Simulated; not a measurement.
# Ni8C2B2, a composed functional +U: a self-consistent calculation at fixed positions

Program: an electronic-structure code (development build), plane waves with its own PAW datasets. The cell is a known structure type with other elements put in, then strained and with its atoms displaced. It was generated, and needn't be a real material.

## Input

Lengths are in Å, energies in eV and positions fractional. Keys for the starting density, mixing and convergence are left out.

```yaml
crystal:
  lattice:
    - [4.617787, 0.01358, -0.05925]
    - [-2.297133, 3.853212, 0.156037]
    - [-0.082628, 0.20356, 6.410436]
  atoms:
    - { symbol: Ni, position: [0.330315, 0.672241, 0.995572] }
    - { symbol: Ni, position: [0.666477, 0.332442, 0.999782] }
    - { symbol: C, position: [0.004974, 0.995285, 0.003897] }
    - { symbol: Ni, position: [0.505445, 0.00355, 0.290977] }
    - { symbol: Ni, position: [0.500905, 0.491366, 0.280301] }
    - { symbol: Ni, position: [0.999279, 0.505865, 0.285266] }
    - { symbol: Ni, position: [0.004973, 0.502353, 0.708557] }
    - { symbol: Ni, position: [0.497625, 0.503723, 0.71814] }
    - { symbol: Ni, position: [0.498826, 0.993549, 0.706979] }
    - { symbol: B, position: [0.331406, 0.665874, 0.488887] }
    - { symbol: B, position: [0.662472, 0.327417, 0.497463] }
    - { symbol: C, position: [0.010421, 0.000495, 0.502205] }
kpoints:
  mp_grid: { grid: [5, 5, 3], shift: [0.5, 0.0, 0.0] }
magnetization:
  spin_polarized: false
scf:
  occupations: { method: fermi_dirac }
  lower_state_search: "off"
hamiltonian:
  pseudopotentials: { kind: paw }
  xc: { exchange: r2scan, correlation: pbe }
  hubbard:
    projectors: all-electron-ortho-atomic
    sites: [{ species: Ni, l: d, u_eff: 2.45 }]
basis:
  ecutwfc: 500
```

## Result

- Free energy: -47548.0636 eV per cell, -3962.3386 eV per atom (its zero depends on the PAW datasets)
- Energy extrapolated to zero smearing: -47547.9075 eV per cell
- Valence electrons: 158
- k-points at the start of the run: 38
- Spin: not polarised

Electrons near each atom are the smooth valence density's integral over a sphere (radii in Å: Ni 1.38, C 1.06, B 1.15). The spheres may overlap, only waves up to 11 Å⁻¹ are summed, and the values aren't ionic charges.

| Atom | Electrons |
|---|---|
| Ni 1 | 18.21 |
| Ni 2 | 18.21 |
| C 3 | 3.04 |
| Ni 4 | 18.93 |
| Ni 5 | 18.70 |
| Ni 6 | 18.70 |
| Ni 7 | 18.63 |
| Ni 8 | 18.63 |
| Ni 9 | 18.86 |
| B 10 | 3.81 |
| B 11 | 3.79 |
| C 12 | 3.05 |

Eigenvalues of the Hubbard occupation matrices (for one spin):

- Ni 1 3d: 0.84 0.89 0.91 0.92 0.92
- Ni 2 3d: 0.84 0.89 0.91 0.92 0.92
- Ni 4 3d: 0.85 0.86 0.87 0.91 0.94
- Ni 5 3d: 0.86 0.87 0.87 0.90 0.93
- Ni 6 3d: 0.86 0.87 0.88 0.90 0.93
- Ni 7 3d: 0.86 0.86 0.88 0.90 0.94
- Ni 8 3d: 0.86 0.87 0.87 0.91 0.93
- Ni 9 3d: 0.85 0.86 0.87 0.91 0.94

Long-wave Fourier components of the smooth valence density, as its integral over the cell times exp(-iG·r), in electrons:

| h k l | d, Å | Re | Im |
|---|---|---|---|
| 0 0 1 | 6.399 | 5.27 | -0.01 |
| 1 0 0 | 3.973 | -41.8 | -0.59 |
| 1 -1 0 | 3.948 | -42.7 | -0.75 |
| 0 1 0 | 3.854 | -40.9 | 0.84 |
| 1 -1 -1 | 3.446 | -1.86 | -0.42 |
| 0 1 1 | 3.400 | -9.25 | 0.08 |
| 1 0 1 | 3.392 | -4.62 | -0.23 |
| 1 0 -1 | 3.359 | -7.87 | 0.23 |
| 1 -1 1 | 3.280 | -7.31 | -0.44 |
| 0 1 -1 | 3.211 | -5.35 | 0.21 |
| 0 0 2 | 3.199 | -39.4 | -0.60 |
| 1 -1 -2 | 2.556 | 9.58 | -0.77 |
| 0 1 2 | 2.544 | 14.0 | 0.02 |
| 1 0 2 | 2.505 | 12.6 | -1.08 |

This state isn't known to be the ground state.
